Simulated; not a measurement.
# OH2, B3LYP5: a self-consistent calculation at fixed positions

Program: an electronic-structure code (development build), plane waves with its own PAW datasets. The system is an isolated atom, molecule or cluster in a periodic box.

## Input

Lengths are in Å, energies in eV and positions fractional. Keys for the starting density, mixing and convergence are left out.

```yaml
crystal:
  lattice:
    - [9.791597, 0.0, 0.0]
    - [0.0, 9.558168, 0.0]
    - [0.0, 0.0, 10.161347]
  atoms:
    - { symbol: O, position: [0.477887516, 0.533106482, 0.471213215] }
    - { symbol: H, position: [0.54423709, 0.466893518, 0.439178677] }
    - { symbol: H, position: [0.45576291, 0.488435189, 0.560821323] }
kpoints:
  mp_grid: { grid: [1, 1, 1], shift: [0, 0, 0] }
magnetization:
  spin_polarized: false
scf:
  occupations: { method: fermi_dirac }
hamiltonian:
  pseudopotentials: { kind: paw }
  xc: b3lyp5
basis:
  ecutwfc: 420
```

## Result

- Free energy: -600.4477 eV per cell, -200.1492 eV per atom (its zero depends on the PAW datasets)
- Valence electrons: 8
- k-points at the start of the run: 1
- Spin: not polarised

Electrons near each atom are the smooth valence density's integral over a sphere (radii in Å: O 0.95, H 0.66). The spheres may overlap, only waves up to 11 Å⁻¹ are summed, and the values aren't ionic charges.

| Atom | Electrons |
|---|---|
| O 1 | 5.91 |
| H 2 | 1.07 |
| H 3 | 0.91 |

Long-wave Fourier components of the smooth valence density, as its integral over the cell times exp(-iG·r), in electrons:

| h k l | d, Å | Re | Im |
|---|---|---|---|
| 0 0 1 | 10.161 | -7.54 | -1.15 |
| 1 0 0 | 9.792 | -7.59 | -0.89 |
| 0 1 0 | 9.558 | -7.53 | 1.13 |
| 1 0 1 | 7.051 | 7.10 | 1.93 |
| 1 0 -1 | 7.051 | 7.22 | -0.26 |
| 0 1 1 | 6.962 | 7.29 | -0.01 |
| 0 1 -1 | 6.962 | 6.91 | -2.16 |
| 1 1 0 | 6.840 | 7.32 | -0.25 |
| 1 -1 0 | 6.840 | 6.97 | 1.92 |
| 1 1 1 | 5.674 | -7.03 | -0.82 |
| 1 1 -1 | 5.674 | -6.78 | 1.32 |
| 1 -1 1 | 5.674 | -6.34 | -2.81 |
| 1 -1 -1 | 5.674 | -6.82 | -0.85 |
| 0 0 2 | 5.081 | 6.32 | 2.04 |

This state isn't known to be the ground state.
